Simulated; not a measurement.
# Cl6Bi2, PBE: a self-consistent calculation at fixed positions

Program: an electronic-structure code (development build), plane waves with its own PAW datasets. The cell is a known structure type with other elements put in, then strained and with its atoms displaced. It was generated, and needn't be a real material.

## Input

Lengths are in Å, energies in eV and positions fractional. Keys for the starting density, mixing and convergence are left out.

```yaml
crystal:
  lattice:
    - [7.406361, -0.041368, 0.070202]
    - [-3.739006, 6.386431, -0.006121]
    - [0.040075, 0.019102, 4.195891]
  atoms:
    - { symbol: Cl, position: [0.369785, 0.301653, 0.280211] }
    - { symbol: Cl, position: [0.084383, 0.39365, 0.744048] }
    - { symbol: Cl, position: [0.673744, 0.063079, 0.267945] }
    - { symbol: Cl, position: [0.629308, 0.716927, 0.730401] }
    - { symbol: Cl, position: [0.910984, 0.612094, 0.251472] }
    - { symbol: Cl, position: [0.31919, 0.91308, 0.758817] }
    - { symbol: Bi, position: [0.34413, 0.65743, 0.275168] }
    - { symbol: Bi, position: [0.636709, 0.305316, 0.765497] }
kpoints:
  mp_grid: { grid: [3, 3, 4], shift: [0.5, 0.0, 0.5] }
magnetization:
  spin_polarized: false
scf:
  occupations: { method: fermi_dirac }
  lower_state_search: "off"
hamiltonian:
  pseudopotentials: { kind: paw }
  xc: pbe
basis:
  ecutwfc: 420
```

## Result

- Free energy: -31276.8975 eV per cell, -3909.6122 eV per atom (its zero depends on the PAW datasets)
- Energy extrapolated to zero smearing: -31276.8975 eV per cell
- Valence electrons: 72
- k-points at the start of the run: 18
- Spin: not polarised

Electrons near each atom are the smooth valence density's integral over a sphere (radii in Å: Cl 1.28, Bi 1.40). The spheres may overlap, only waves up to 11 Å⁻¹ are summed, and the values aren't ionic charges.

| Atom | Electrons |
|---|---|
| Cl 1 | 6.21 |
| Cl 2 | 6.21 |
| Cl 3 | 6.23 |
| Cl 4 | 6.19 |
| Cl 5 | 6.17 |
| Cl 6 | 6.25 |
| Bi 7 | 12.51 |
| Bi 8 | 12.45 |

Long-wave Fourier components of the smooth valence density, as its integral over the cell times exp(-iG·r), in electrons:

| h k l | d, Å | Re | Im |
|---|---|---|---|
| 1 -1 0 | 6.433 | -13.9 | 1.64 |
| 1 0 0 | 6.370 | -18.2 | -0.88 |
| 0 1 0 | 6.365 | -12.8 | -0.07 |
| 0 0 1 | 4.195 | -2.67 | 0.14 |
| 2 -1 0 | 3.703 | 10.2 | -0.38 |
| 1 -2 0 | 3.700 | 8.71 | -2.03 |
| 1 1 0 | 3.664 | 4.78 | 3.46 |
| 1 0 1 | 3.538 | -7.15 | 0.71 |
| 1 -1 1 | 3.533 | 8.24 | -4.22 |
| 0 1 1 | 3.518 | 10.1 | 0.58 |
| 1 -1 -1 | 3.495 | -9.83 | -0.89 |
| 0 1 -1 | 3.488 | -8.48 | -3.29 |
| 1 0 -1 | 3.470 | 9.18 | 2.18 |
| 2 -2 0 | 3.216 | -9.66 | 1.08 |

This state isn't known to be the ground state.
